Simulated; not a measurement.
# Ce3GdBi2, r2SCAN: a self-consistent calculation at fixed positions

Program: an electronic-structure code (development build), plane waves with its own PAW datasets. The cell is a known structure type with other elements put in, then strained and with its atoms displaced. It was generated, and needn't be a real material.

## Input

Lengths are in Å, energies in eV and positions fractional. Keys for the starting density, mixing and convergence are left out.

```yaml
crystal:
  lattice:
    - [5.177702, 0.151361, 0.040409]
    - [-2.457768, 4.4175, -0.075763]
    - [0.064111, -0.101784, 8.043556]
  atoms:
    - { symbol: Ce, position: [0.339799, 0.647508, 0.664045] }
    - { symbol: Ce, position: [0.650557, 0.315694, 0.350408] }
    - { symbol: Ce, position: [0.993525, 0.98479, 0.48937] }
    - { symbol: Gd, position: [0.012259, 0.027206, 0.00781] }
    - { symbol: Bi, position: [0.314769, 0.641874, 0.258083] }
    - { symbol: Bi, position: [0.703126, 0.356448, 0.748111] }
kpoints:
  mp_grid: { grid: [4, 4, 3], shift: [0.5, 0.0, 0.5] }
magnetization:
  spin_polarized: false
scf:
  occupations: { method: fermi_dirac }
  lower_state_search: standard
hamiltonian:
  pseudopotentials: { kind: paw }
  xc: r2scan
basis:
  ecutwfc: 500
```

## Result

- Free energy: -53931.8896 eV per cell, -8988.6483 eV per atom (its zero depends on the PAW datasets)
- Energy extrapolated to zero smearing: -53931.5869 eV per cell
- Valence electrons: 84
- k-points at the start of the run: 24
- Spin: not polarised

Electrons near each atom are the smooth valence density's integral over a sphere (radii in Å: Ce 1.40, Gd 1.40, Bi 1.40). The spheres may overlap, only waves up to 11 Å⁻¹ are summed, and the values aren't ionic charges.

| Atom | Electrons |
|---|---|
| Ce 1 | 9.50 |
| Ce 2 | 9.54 |
| Ce 3 | 9.54 |
| Gd 4 | 15.77 |
| Bi 5 | 13.08 |
| Bi 6 | 13.09 |

Long-wave Fourier components of the smooth valence density, as its integral over the cell times exp(-iG·r), in electrons:

| h k l | d, Å | Re | Im |
|---|---|---|---|
| 0 0 1 | 8.041 | -6.34 | -0.97 |
| 1 0 0 | 4.598 | 5.15 | -0.58 |
| 0 1 0 | 4.486 | -0.43 | -2.58 |
| 1 -1 0 | 4.370 | 3.18 | 2.11 |
| 0 0 2 | 4.020 | -6.07 | 0.95 |
| 1 0 1 | 3.995 | 0.54 | -1.12 |
| 1 0 -1 | 3.988 | 20.6 | -1.28 |
| 0 1 -1 | 3.961 | 3.62 | 0.04 |
| 1 -1 1 | 3.884 | 17.0 | -0.06 |
| 0 1 1 | 3.876 | 16.4 | -4.46 |
| 1 -1 -1 | 3.797 | 2.02 | 2.77 |
| 0 1 -2 | 3.033 | 20.4 | -1.65 |
| 1 0 2 | 3.029 | 16.1 | -1.35 |
| 1 0 -2 | 3.024 | 28.7 | 0.79 |

This state isn't known to be the ground state.
